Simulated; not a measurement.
# Li4Zn2Si2Se8, r2SCAN: a self-consistent calculation at fixed positions

Program: an electronic-structure code (development build), plane waves with its own PAW datasets. The cell is a known structure type with other elements put in, at an estimated volume. It was generated, and needn't be a real material.

## Input

Lengths are in Å, energies in eV and positions fractional. Keys for the starting density, mixing and convergence are left out.

```yaml
crystal:
  lattice:
    - [6.528362, 0.0, 0.0]
    - [0.0, 6.834676, 0.0]
    - [-0.009028, 0.0, 8.213589]
  atoms:
    - { symbol: Li, position: [0.05, 0.84, 0.89] }
    - { symbol: Li, position: [0.55, 0.16, 0.39] }
    - { symbol: Li, position: [0.54, 0.689, 0.114] }
    - { symbol: Li, position: [0.04, 0.311, 0.614] }
    - { symbol: Zn, position: [0.5253, 0.67983, 0.64247] }
    - { symbol: Zn, position: [0.0253, 0.32017, 0.14247] }
    - { symbol: Si, position: [0.02507, 0.82275, 0.38942] }
    - { symbol: Si, position: [0.52507, 0.17725, 0.88942] }
    - { symbol: Se, position: [0.64052, 0.34149, 0.65309] }
    - { symbol: Se, position: [0.14052, 0.65851, 0.15309] }
    - { symbol: Se, position: [0.64566, 0.85216, 0.88273] }
    - { symbol: Se, position: [0.14566, 0.14784, 0.38273] }
    - { symbol: Se, position: [0.66495, 0.81335, 0.39573] }
    - { symbol: Se, position: [0.16495, 0.18665, 0.89573] }
    - { symbol: Se, position: [0.15131, 0.6802, 0.62928] }
    - { symbol: Se, position: [0.65131, 0.3198, 0.12928] }
kpoints:
  mp_grid: { grid: [3, 3, 3], shift: [0.5, 0.5, 0.0] }
magnetization:
  spin_polarized: false
scf:
  occupations: { method: gaussian, width: 0.0493 }
  lower_state_search: "off"
hamiltonian:
  pseudopotentials: { kind: paw }
  xc: r2scan
basis:
  ecutwfc: 500
```

## Result

- Free energy: -52590.3595 eV per cell, -3286.8975 eV per atom (its zero depends on the PAW datasets)
- Energy extrapolated to zero smearing: -52590.3595 eV per cell
- Valence electrons: 172
- k-points at the start of the run: 10
- Spin: not polarised

Electrons near each atom are the smooth valence density's integral over a sphere (radii in Å: Li 1.40, Zn 1.40, Si 1.40, Se 1.40). The spheres may overlap, only waves up to 11 Å⁻¹ are summed, and the values aren't ionic charges.

| Atom | Electrons |
|---|---|
| Li 1 | 2.77 |
| Li 2 | 2.77 |
| Li 3 | 2.84 |
| Li 4 | 2.84 |
| Zn 5 | 11.36 |
| Zn 6 | 11.36 |
| Si 7 | 3.34 |
| Si 8 | 3.34 |
| Se 9 | 15.13 |
| Se 10 | 15.13 |
| Se 11 | 15.18 |
| Se 12 | 15.18 |
| Se 13 | 15.16 |
| Se 14 | 15.16 |
| Se 15 | 15.15 |
| Se 16 | 15.15 |

Long-wave Fourier components of the smooth valence density, as its integral over the cell times exp(-iG·r), in electrons:

| h k l | d, Å | Re | Im |
|---|---|---|---|
| 0 1 0 | 6.835 | -5.31 | 0.00 |
| 0 1 1 | 5.254 | -9.96 | -16.5 |
| 0 1 -1 | 5.254 | 9.96 | -16.5 |
| 1 0 -1 | 5.113 | 9.56 | 17.5 |
| 1 0 1 | 5.108 | 4.02 | -19.6 |
| 1 1 0 | 4.721 | -3.35 | -11.8 |
| 1 -1 0 | 4.721 | 3.35 | 11.8 |
| 0 0 2 | 4.107 | -3.34 | -14.8 |
| 1 1 -1 | 4.094 | -7.60 | -2.79 |
| 1 -1 -1 | 4.094 | -7.60 | -2.79 |
| 1 1 1 | 4.091 | -6.56 | 7.51 |
| 1 -1 1 | 4.091 | -6.56 | 7.51 |
| 0 1 2 | 3.520 | 11.0 | 58.1 |
| 0 1 -2 | 3.520 | 11.0 | -58.1 |

This state isn't known to be the ground state.
